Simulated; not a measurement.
# FeCr, PBE: a self-consistent calculation at fixed positions

Program: an electronic-structure code (development build), plane waves with its own PAW datasets. The cell is a known structure type with other elements put in, at an estimated volume. It was generated, and needn't be a real material.

## Input

Lengths are in Å, energies in eV and positions fractional. Keys for the starting density, mixing and convergence are left out.

```yaml
crystal:
  lattice:
    - [2.52844666, 0.0, 0.0]
    - [0.0, 2.52844666, 0.0]
    - [0.0, 0.0, 3.57576356]
  atoms:
    - { symbol: Fe, position: [0.0, 0.0, 0.0], spin: 2.35, spin_axis: [0.0, 0.0, 1.0] }
    - { symbol: Cr, position: [0.5, 0.5, 0.5], spin: 1.76, spin_axis: [0.98707, 0.0, 0.16031] }
kpoints:
  mp_grid: { grid: [7, 7, 5], shift: [0.5, 0.5, 0.0] }
magnetization:
  noncollinear: true
  spin_orbit: false
scf:
  occupations: { method: fermi_dirac, width: 0.0491 }
hamiltonian:
  pseudopotentials: { kind: paw }
  xc: pbe
basis:
  ecutwfc: 420
```

## Result

The moments were held by a constraint that the input above leaves out: spin_locking {"lock_directions": true}.

- Free energy: -7857.9488 eV per cell, -3928.9744 eV per atom (its zero depends on the PAW datasets)
- Energy extrapolated to zero smearing: -7857.9408 eV per cell
- Valence electrons: 30
- k-points at the start of the run: 30
- Spin: spinor wavefunctions
- Total spin moment of the cell: about (0.0, 0.0, 1.0) μB

Electrons near each atom are the smooth valence density's integral over a sphere (radii in Å: Fe 1.40, Cr 1.40). The spheres may overlap, only waves up to 11 Å⁻¹ are summed, and the values aren't ionic charges. The spin moments are the program's own, under a smooth weight round each atom that overlaps its neighbours', so an atom can show some of a neighbour's spin and they needn't add up to the total.

| Atom | Electrons | Spin moment (x, y, z), μB |
|---|---|---|
| Fe 1 | 16.19 | 0.00, 0.00, 0.95 |
| Cr 2 | 13.88 | 0.00, 0.00, 0.01 |

Long-wave Fourier components of the smooth valence density, as the integral over the cell of the density times exp(-iG·r), in electrons:

| h k l | d, Å | Re | Im |
|---|---|---|---|
| 0 0 1 | 3.576 | 2.09 | 0.00 |
| 0 1 0 | 2.528 | 2.01 | 0.00 |
| 1 0 0 | 2.528 | 2.01 | 0.00 |
| 0 1 1 | 2.064 | 15.4 | 0.00 |
| 0 1 -1 | 2.064 | 15.4 | 0.00 |
| 1 0 1 | 2.064 | 15.4 | 0.00 |
| 1 0 -1 | 2.064 | 15.4 | 0.00 |
| 0 0 2 | 1.788 | 13.1 | 0.00 |
| 1 1 0 | 1.788 | 13.1 | 0.00 |
| 1 -1 0 | 1.788 | 13.1 | 0.00 |
| 1 1 1 | 1.599 | 1.55 | 0.00 |
| 1 1 -1 | 1.599 | 1.55 | 0.00 |
| 1 -1 1 | 1.599 | 1.55 | 0.00 |
| 1 -1 -1 | 1.599 | 1.55 | 0.00 |
